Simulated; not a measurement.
# Ni4B4O4, PBE +U: a self-consistent calculation at fixed positions

Program: an electronic-structure code (development build), plane waves with its own PAW datasets. The cell is a known structure type with other elements put in, at an estimated volume. It was generated, and needn't be a real material.

## Input

Lengths are in Å, energies in eV and positions fractional. Keys for the starting density, mixing and convergence are left out.

```yaml
crystal:
  lattice:
    - [2.91027889, 0.0, 0.0]
    - [0.0, 5.82055777, 0.0]
    - [0.0, 0.0, 5.44117669]
  atoms:
    - { symbol: Ni, position: [0.0, 0.25, 0.635], spin: 2.0 }
    - { symbol: Ni, position: [0.0, 0.75, 0.635], spin: -2.0 }
    - { symbol: Ni, position: [0.5, 0.0, 0.365], spin: 2.0 }
    - { symbol: Ni, position: [0.5, 0.5, 0.365], spin: -2.0 }
    - { symbol: B, position: [0.0, 0.25, 0.17] }
    - { symbol: B, position: [0.0, 0.75, 0.17] }
    - { symbol: B, position: [0.5, 0.0, 0.83] }
    - { symbol: B, position: [0.5, 0.5, 0.83] }
    - { symbol: O, position: [0.0, 0.0, 0.0] }
    - { symbol: O, position: [0.0, 0.5, 0.0] }
    - { symbol: O, position: [0.5, 0.25, 0.0] }
    - { symbol: O, position: [0.5, 0.75, 0.0] }
kpoints:
  mp_grid: { grid: [6, 3, 4], shift: [0.5, 0.0, 0.0] }
magnetization:
  spin_polarized: true
scf:
  occupations: { method: cold, width: 0.1999 }
hamiltonian:
  pseudopotentials: { kind: paw }
  xc: pbe
  hubbard:
    projectors: all-electron-ortho-atomic
    sites: [{ species: Ni, l: d, u_eff: 6.64 }]
total_charge: -1
basis:
  ecutwfc: 420
```

## Result

- Free energy: -26212.4571 eV per cell, -2184.3714 eV per atom (its zero depends on the PAW datasets)
- Energy extrapolated to zero smearing: -26212.4581 eV per cell
- Valence electrons: 109
- k-points at the start of the run: 36 (the crystal's symmetry wasn't imposed)
- Spin: collinear
- Total spin moment of the cell: about -1.0 μB

Electrons near each atom are the smooth valence density's integral over a sphere (radii in Å: Ni 1.38, B 1.15, O 0.95). The spheres may overlap, only waves up to 11 Å⁻¹ are summed, and the values aren't ionic charges. The spin moments are the program's own, from other spheres that don't overlap.

| Atom | Electrons | Spin moment, μB |
|---|---|---|
| Ni 1 | 17.99 | 0.00 |
| Ni 2 | 17.78 | -0.93 |
| Ni 3 | 17.81 | 0.84 |
| Ni 4 | 17.81 | -0.84 |
| B 5 | 3.37 | 0.00 |
| B 6 | 3.40 | -0.01 |
| B 7 | 3.35 | -0.01 |
| B 8 | 3.35 | 0.00 |
| O 9 | 5.93 | -0.01 |
| O 10 | 5.93 | 0.01 |
| O 11 | 5.93 | 0.00 |
| O 12 | 5.93 | 0.00 |

Long-wave Fourier components of the smooth valence density, as its integral over the cell times exp(-iG·r), in electrons:

| h k l | d, Å | Re | Im |
|---|---|---|---|
| 0 1 0 | 5.821 | 0.00 | -0.14 |
| 0 0 1 | 5.441 | -17.5 | 0.06 |
| 0 1 1 | 3.975 | 0.10 | 0.08 |
| 0 1 -1 | 3.975 | -0.11 | 0.08 |
| 1 0 0 | 2.910 | 0.04 | 0.01 |
| 0 2 0 | 2.910 | -0.03 | 0.00 |
| 0 0 2 | 2.721 | 7.62 | -0.27 |
| 1 1 0 | 2.603 | 0.04 | -0.19 |
| 1 -1 0 | 2.603 | -0.04 | 0.19 |
| 1 0 1 | 2.566 | -0.03 | 34.2 |
| 1 0 -1 | 2.566 | -0.04 | -34.2 |
| 0 2 1 | 2.566 | 0.03 | -34.2 |
| 0 2 -1 | 2.566 | 0.02 | 34.2 |
| 0 1 2 | 2.465 | -0.03 | 0.02 |

This state isn't known to be the ground state.
